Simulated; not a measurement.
# Si6Ag4Li6, r2SCAN: a self-consistent calculation at fixed positions

Program: an electronic-structure code (development build), plane waves with its own PAW datasets. The cell is strained, with displaced atoms. It was generated, and needn't be a real material.

## Input

Lengths are in Å, energies in eV and positions fractional. Keys for the starting density, mixing and convergence are left out.

```yaml
crystal:
  lattice:
    - [6.177952, -0.004548, 0.001803]
    - [-0.004548, 6.104088, 0.030627]
    - [0.001835, 0.031178, 6.187944]
  atoms:
    - { symbol: Si, position: [0.263909, 0.214212, 0.251696] }
    - { symbol: Si, position: [0.261223, 0.257805, 0.759522] }
    - { symbol: Si, position: [0.756652, 0.819356, 0.714381] }
    - { symbol: Si, position: [0.733051, 0.723654, 0.223149] }
    - { symbol: Ag, position: [0.015378, 0.96853, 0.00385] }
    - { symbol: Ag, position: [0.444736, 0.027884, 0.535675] }
    - { symbol: Ag, position: [0.502086, 0.475651, 0.007119] }
    - { symbol: Ag, position: [0.9892, 0.527975, 0.443305] }
    - { symbol: Li, position: [0.998663, 0.007906, 0.501006] }
    - { symbol: Li, position: [0.485182, 0.992668, 0.020365] }
    - { symbol: Li, position: [0.475045, 0.500623, 0.548475] }
    - { symbol: Li, position: [0.008012, 0.458032, 0.988591] }
    - { symbol: Si, position: [0.220522, 0.738729, 0.258135] }
    - { symbol: Si, position: [0.75096, 0.240172, 0.774205] }
    - { symbol: Li, position: [0.746285, 0.244309, 0.238394] }
    - { symbol: Li, position: [0.315944, 0.734229, 0.766764] }
kpoints:
  mp_grid: { grid: [3, 3, 3], shift: [0.5, 0.5, 0.5] }
magnetization:
  spin_polarized: false
scf:
  occupations: { method: gaussian, width: 0.0172 }
  lower_state_search: "off"
hamiltonian:
  pseudopotentials: { kind: paw }
  xc: r2scan
basis:
  ecutwfc: 500
```

## Result

- Free energy: -35477.6926 eV per cell, -2217.3558 eV per atom (its zero depends on the PAW datasets)
- Energy extrapolated to zero smearing: -35477.6914 eV per cell
- Valence electrons: 118
- k-points at the start of the run: 14
- Spin: not polarised

Electrons near each atom are the smooth valence density's integral over a sphere (radii in Å: Si 1.40, Ag 1.40, Li 1.40). The spheres may overlap, only waves up to 11 Å⁻¹ are summed, and the values aren't ionic charges.

| Atom | Electrons |
|---|---|
| Si 1 | 3.38 |
| Si 2 | 3.46 |
| Si 3 | 3.26 |
| Si 4 | 3.29 |
| Ag 5 | 18.33 |
| Ag 6 | 18.48 |
| Ag 7 | 18.36 |
| Ag 8 | 18.37 |
| Li 9 | 3.06 |
| Li 10 | 3.07 |
| Li 11 | 2.93 |
| Li 12 | 2.96 |
| Si 13 | 3.48 |
| Si 14 | 3.25 |
| Li 15 | 2.84 |
| Li 16 | 2.99 |

Long-wave Fourier components of the smooth valence density, as its integral over the cell times exp(-iG·r), in electrons:

| h k l | d, Å | Re | Im |
|---|---|---|---|
| 0 0 1 | 6.188 | 2.33 | -2.75 |
| 1 0 0 | 6.178 | -0.24 | -6.56 |
| 0 1 0 | 6.104 | 1.05 | -0.17 |
| 1 0 1 | 4.373 | 0.88 | -6.36 |
| 1 0 -1 | 4.371 | -2.26 | 12.4 |
| 0 1 1 | 4.367 | 0.68 | 8.34 |
| 1 -1 0 | 4.345 | 1.65 | -16.3 |
| 1 1 0 | 4.339 | 0.41 | 2.65 |
| 0 1 -1 | 4.324 | -2.63 | -8.68 |
| 1 -1 -1 | 3.567 | 46.0 | 1.62 |
| 1 1 1 | 3.565 | 47.7 | 4.75 |
| 1 -1 1 | 3.545 | 41.0 | 5.82 |
| 1 1 -1 | 3.540 | 46.3 | 1.38 |
| 0 0 2 | 3.094 | 43.7 | -0.46 |

This state isn't known to be the ground state.
